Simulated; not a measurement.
# Na4Ag2Sb2, PBE: a self-consistent calculation at fixed positions

Program: an electronic-structure code (development build), plane waves with its own PAW datasets. The cell is a known structure type with other elements put in, at an estimated volume, with no exact symmetry. It was generated, and needn't be a real material. It carries a charge of -1 e.

## Input

Lengths are in Å, energies in eV and positions fractional. Keys for the starting density, mixing and convergence are left out.

```yaml
crystal:
  lattice:
    - [4.67447123, 3.97280533, -0.0228161]
    - [4.63016962, -3.92071718, -0.02248048]
    - [0.02814144, 0.00024553, -5.74130562]
  atoms:
    - { symbol: Na, position: [0.682563, 0.967829, 0.778445], spin: 0.125 }
    - { symbol: Na, position: [0.291418, 0.069158, 0.288375], spin: 0.125 }
    - { symbol: Na, position: [0.94858, 0.689364, 0.2549], spin: 0.125 }
    - { symbol: Na, position: [0.0296, 0.329777, 0.736561], spin: 0.125 }
    - { symbol: Ag, position: [0.474931, 0.426278, 0.986007], spin: 0.125 }
    - { symbol: Ag, position: [0.459681, 0.473087, 0.461831], spin: 0.125 }
    - { symbol: Sb, position: [0.241828, 0.762149, 0.773379], spin: 0.125 }
    - { symbol: Sb, position: [0.820917, 0.198397, 0.218922], spin: 0.125 }
kpoints:
  mp_grid: { grid: [3, 3, 3], shift: [0.5, 0.0, 0.0] }
magnetization:
  spin_polarized: true
scf:
  occupations: { method: fermi_dirac, width: 0.0275 }
hamiltonian:
  pseudopotentials: { kind: paw }
  xc: pbe
basis:
  ecutwfc: 420
total_charge: -1.0
```

## Result

- Free energy: -34090.6872 eV per cell, -4261.3359 eV per atom (its zero depends on the PAW datasets)
- Energy extrapolated to zero smearing: -34090.6832 eV per cell
- Valence electrons: 105
- k-points at the start of the run: 14
- Spin: collinear, with every site's spin moment under 0.01 μB

Electrons near each atom are the smooth valence density's integral over a sphere (radii in Å: Na 1.40, Ag 1.40, Sb 1.40). The spheres may overlap, only waves up to 11 Å⁻¹ are summed, and the values aren't ionic charges.

| Atom | Electrons |
|---|---|
| Na 1 | 8.29 |
| Na 2 | 8.33 |
| Na 3 | 8.29 |
| Na 4 | 8.31 |
| Ag 5 | 18.19 |
| Ag 6 | 18.10 |
| Sb 7 | 13.24 |
| Sb 8 | 13.24 |

Long-wave Fourier components of the smooth valence density, as the integral over the cell of the density times exp(-iG·r), in electrons:

| h k l | d, Å | Re | Im |
|---|---|---|---|
| 1 0 0 | 6.053 | -16.8 | -7.62 |
| 0 1 0 | 5.986 | -18.5 | -11.2 |
| 0 0 1 | 5.741 | 3.36 | -2.35 |
| 1 1 0 | 4.652 | 31.8 | 14.3 |
| 1 0 1 | 4.179 | 9.79 | 1.68 |
| 0 1 1 | 4.157 | -10.6 | -3.79 |
| 1 0 -1 | 4.152 | -10.8 | 7.54 |
| 0 1 -1 | 4.130 | 14.3 | -2.92 |
| 1 -1 0 | 3.947 | 7.26 | 2.60 |
| 1 1 1 | 3.632 | 2.85 | 3.41 |
| 1 1 -1 | 3.597 | 3.59 | 6.39 |
| 1 -1 1 | 3.252 | -21.2 | -10.6 |
| 1 -1 -1 | 3.252 | 14.7 | 7.55 |
| 2 0 0 | 3.026 | 10.0 | 16.1 |

This state isn't known to be the ground state.
